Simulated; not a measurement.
# Si2Se2Eu2, HSE06: a self-consistent calculation at fixed positions

Program: an electronic-structure code (development build), plane waves with its own PAW datasets. The cell is a known structure type with other elements put in, at an estimated volume. It was generated, and needn't be a real material.

## Input

Lengths are in Å, energies in eV and positions fractional. Keys for the starting density, mixing and convergence are left out.

```yaml
crystal:
  lattice:
    - [3.988837, 0.0, 0.0]
    - [0.0, 3.988837, 0.0]
    - [0.0, 0.0, 9.201621]
  atoms:
    - { symbol: Si, position: [0.0, 0.0, 0.0], spin: 0.0 }
    - { symbol: Si, position: [0.5, 0.5, 0.0], spin: 0.0 }
    - { symbol: Se, position: [0.5, 0.0, 0.6219], spin: 0.0 }
    - { symbol: Se, position: [0.0, 0.5, 0.3781], spin: 0.0 }
    - { symbol: Eu, position: [0.5, 0.0, 0.2574], spin: 7.0 }
    - { symbol: Eu, position: [0.0, 0.5, 0.7426], spin: 7.0 }
kpoints:
  mp_grid: { grid: [3, 3, 1], shift: [0, 0, 0] }
magnetization:
  spin_polarized: true
scf:
  occupations: { method: fermi_dirac }
hamiltonian:
  pseudopotentials: { kind: paw }
  xc: hse06
basis:
  ecutwfc: 420
```

## Result

The hybrid ran on the mesh above. Its free energy and density were then corrected to a 5×5×2 mesh, by adding the change that a PBE run showed between the two meshes.

- Free energy: -29754.9745 eV per cell, -4959.1624 eV per atom (its zero depends on the PAW datasets)
- Valence electrons: 74
- k-points at the start of the run: 3
- Spin: collinear
- Total spin moment of the cell: about 14.3 μB

Electrons near each atom are the smooth valence density's integral over a sphere (radii in Å: Si 1.40, Se 1.40, Eu 1.40). The spheres may overlap, only waves up to 11 Å⁻¹ are summed, and the values aren't ionic charges. The spin moments are the program's own, from other spheres that don't overlap.

| Atom | Electrons | Spin moment, μB |
|---|---|---|
| Si 1 | 3.02 | 0.30 |
| Si 2 | 3.02 | 0.30 |
| Se 3 | 15.02 | 0.12 |
| Se 4 | 15.02 | 0.12 |
| Eu 5 | 14.70 | 6.55 |
| Eu 6 | 14.70 | 6.55 |

Long-wave Fourier components of the smooth valence density, as its integral over the cell times exp(-iG·r), in electrons:

| h k l | d, Å | Re | Im |
|---|---|---|---|
| 0 0 1 | 9.202 | -16.6 | 0.00 |
| 0 0 2 | 4.601 | -19.9 | 0.00 |
| 0 1 1 | 3.660 | 0.00 | -5.34 |
| 0 1 -1 | 3.660 | 0.00 | 5.34 |
| 1 0 1 | 3.660 | 0.00 | 5.34 |
| 1 0 -1 | 3.660 | 0.00 | -5.34 |
| 0 0 3 | 3.067 | 19.6 | 0.00 |
| 0 1 2 | 3.014 | 0.00 | -20.1 |
| 0 1 -2 | 3.014 | 0.00 | 20.1 |
| 1 0 2 | 3.014 | 0.00 | 20.1 |
| 1 0 -2 | 3.014 | 0.00 | -20.1 |
| 1 1 0 | 2.821 | -37.5 | 0.00 |
| 1 -1 0 | 2.821 | -37.5 | 0.00 |
| 1 1 1 | 2.697 | 16.6 | 0.00 |

This state isn't known to be the ground state.
